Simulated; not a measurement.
# SnH6K2O6, a composed functional: a self-consistent calculation at fixed positions

Program: an electronic-structure code (development build), plane waves with its own PAW datasets. The cell is a slab in vacuum. It was generated, and needn't be a real material.

## Input

Lengths are in Å, energies in eV and positions fractional. Keys for the starting density, mixing and convergence are left out.

```yaml
crystal:
  lattice:
    - [5.738028, 0.0, 0.0]
    - [1.97371, 5.397388, 0.0]
    - [0.0, 0.0, 21.35213221]
  atoms:
    - { symbol: Sn, position: [0.246286, 0.225077, 0.60191329] }
    - { symbol: H, position: [0.874867, 0.305811, 0.44127013] }
    - { symbol: H, position: [0.397526, 0.831208, 0.41393764] }
    - { symbol: H, position: [0.411301, 0.536772, 0.54753838] }
    - { symbol: H, position: [0.346292, 0.899792, 0.51359533] }
    - { symbol: H, position: [0.814058, 0.376908, 0.5438557] }
    - { symbol: H, position: [0.799874, 0.673266, 0.40454423] }
    - { symbol: K, position: [0.340238, 0.321831, 0.42494564] }
    - { symbol: K, position: [0.875205, 0.865912, 0.53086213] }
    - { symbol: O, position: [0.822204, 0.319499, 0.39808671] }
    - { symbol: O, position: [0.235629, 0.846825, 0.42843441] }
    - { symbol: O, position: [0.473468, 0.349343, 0.55099912] }
    - { symbol: O, position: [0.385789, 0.892257, 0.55735327] }
    - { symbol: O, position: [0.981318, 0.350826, 0.52984691] }
    - { symbol: O, position: [0.735711, 0.847645, 0.40341282] }
kpoints:
  mp_grid: { grid: [4, 4, 1], shift: [0.5, 0.5, 0.0] }
magnetization:
  spin_polarized: false
scf:
  occupations: { method: methfessel_paxton, width: 0.1435 }
  lower_state_search: "off"
hamiltonian:
  pseudopotentials: { kind: paw }
  xc: { exchange: r2scan, correlation: pbe }
efield:
  axis: 3
  dipole_correction: true
basis:
  ecutwfc: 500
```

## Result

- Free energy: -12628.3708 eV per cell, -841.8914 eV per atom (its zero depends on the PAW datasets)
- Energy extrapolated to zero smearing: -12628.3712 eV per cell
- Valence electrons: 74
- k-points at the start of the run: 8
- Spin: not polarised

Electrons near each atom are the smooth valence density's integral over a sphere (radii in Å: Sn 1.40, H 0.66, K 1.40, O 0.95). The spheres may overlap, only waves up to 11 Å⁻¹ are summed, and the values aren't ionic charges.

| Atom | Electrons |
|---|---|
| Sn 1 | 12.42 |
| H 2 | 1.08 |
| H 3 | 1.10 |
| H 4 | 0.94 |
| H 5 | 1.08 |
| H 6 | 1.06 |
| H 7 | 1.13 |
| K 8 | 7.82 |
| K 9 | 7.83 |
| O 10 | 5.63 |
| O 11 | 5.69 |
| O 12 | 5.87 |
| O 13 | 5.91 |
| O 14 | 5.87 |
| O 15 | 5.66 |

Long-wave Fourier components of the smooth valence density, as its integral over the cell times exp(-iG·r), in electrons:

| h k l | d, Å | Re | Im |
|---|---|---|---|
| 0 0 1 | 21.352 | -65.3 | 0.58 |
| 0 0 2 | 10.676 | 42.5 | -1.54 |
| 0 0 3 | 7.117 | -14.4 | 3.42 |
| 0 1 0 | 5.397 | 4.39 | -13.1 |
| 1 0 0 | 5.389 | -0.80 | -10.8 |
| 0 0 4 | 5.338 | -9.82 | -6.68 |
| 0 1 1 | 5.233 | 2.10 | 11.6 |
| 0 1 -1 | 5.233 | -9.76 | 9.38 |
| 1 0 1 | 5.225 | 9.25 | 8.21 |
| 1 0 -1 | 5.225 | -8.20 | 10.1 |
| 0 1 2 | 4.817 | -6.83 | -5.66 |
| 0 1 -2 | 4.817 | 11.6 | -2.17 |
| 1 0 2 | 4.811 | -12.5 | -3.31 |
| 1 0 -2 | 4.811 | 13.2 | -6.37 |

This state isn't known to be the ground state.
